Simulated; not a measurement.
# Tb6Dy, a composed functional: a self-consistent calculation at fixed positions

Program: an electronic-structure code (development build), plane waves with its own PAW datasets. The cell is a crystal's, with a point defect. It was generated, and needn't be a real material.

## Input

Lengths are in Å, energies in eV and positions fractional. Keys for the starting density, mixing and convergence are left out.

```yaml
crystal:
  lattice:
    - [4.758396, -0.013095, -4.753851]
    - [-0.018023, 4.748281, -0.004928]
    - [4.781564, -0.022951, 4.777018]
  atoms:
    - { symbol: Tb, position: [0.26248, 0.525799, 0.797277] }
    - { symbol: Tb, position: [0.739217, 0.477499, 0.254983] }
    - { symbol: Tb, position: [0.995889, 0.036702, 0.499085] }
    - { symbol: Tb, position: [0.494141, 0.95149, 0.020715] }
    - { symbol: Tb, position: [0.266389, 0.548751, 0.258747] }
    - { symbol: Tb, position: [0.72128, 0.481123, 0.75562] }
    - { symbol: Dy, position: [0.945401, 0.996373, 0.024014] }
kpoints:
  mp_grid: { grid: [3, 4, 3], shift: [0.5, 0.0, 0.0] }
magnetization:
  spin_polarized: false
scf:
  occupations: { method: fermi_dirac }
  lower_state_search: "off"
hamiltonian:
  pseudopotentials: { kind: paw }
  xc: { exchange: { rpw86: 0.22, pbe: 0.78 }, correlation: lda }
basis:
  ecutwfc: 420
```

## Result

- Free energy: -70859.4119 eV per cell, -10122.7731 eV per atom (its zero depends on the PAW datasets)
- Energy extrapolated to zero smearing: -70858.0511 eV per cell
- Valence electrons: 134
- k-points at the start of the run: 19
- Spin: not polarised

Electrons near each atom are the smooth valence density's integral over a sphere (radii in Å: Tb 1.40, Dy 1.40). The spheres may overlap, only waves up to 11 Å⁻¹ are summed, and the values aren't ionic charges.

| Atom | Electrons |
|---|---|
| Tb 1 | 17.04 |
| Tb 2 | 17.09 |
| Tb 3 | 16.99 |
| Tb 4 | 17.15 |
| Tb 5 | 17.05 |
| Tb 6 | 17.03 |
| Dy 7 | 18.13 |

Long-wave Fourier components of the smooth valence density, as its integral over the cell times exp(-iG·r), in electrons:

| h k l | d, Å | Re | Im |
|---|---|---|---|
| 0 0 1 | 6.759 | 21.8 | -5.75 |
| 1 0 0 | 6.726 | 9.64 | 5.70 |
| 1 0 1 | 4.770 | -15.1 | -0.81 |
| 1 0 -1 | 4.765 | -15.8 | 2.61 |
| 0 1 0 | 4.748 | -14.0 | 4.59 |
| 0 1 -1 | 3.898 | 8.58 | 12.0 |
| 1 -1 0 | 3.886 | 9.87 | 11.6 |
| 0 1 1 | 3.873 | 13.1 | 4.14 |
| 1 1 0 | 3.872 | 30.0 | -2.79 |
| 0 0 2 | 3.379 | -10.3 | 2.92 |
| 1 -1 1 | 3.378 | -10.1 | 10.2 |
| 1 1 -1 | 3.367 | -10.4 | 7.61 |
| 2 0 0 | 3.363 | -13.3 | 8.65 |
| 1 -1 -1 | 3.360 | -12.9 | 4.55 |

This state isn't known to be the ground state.
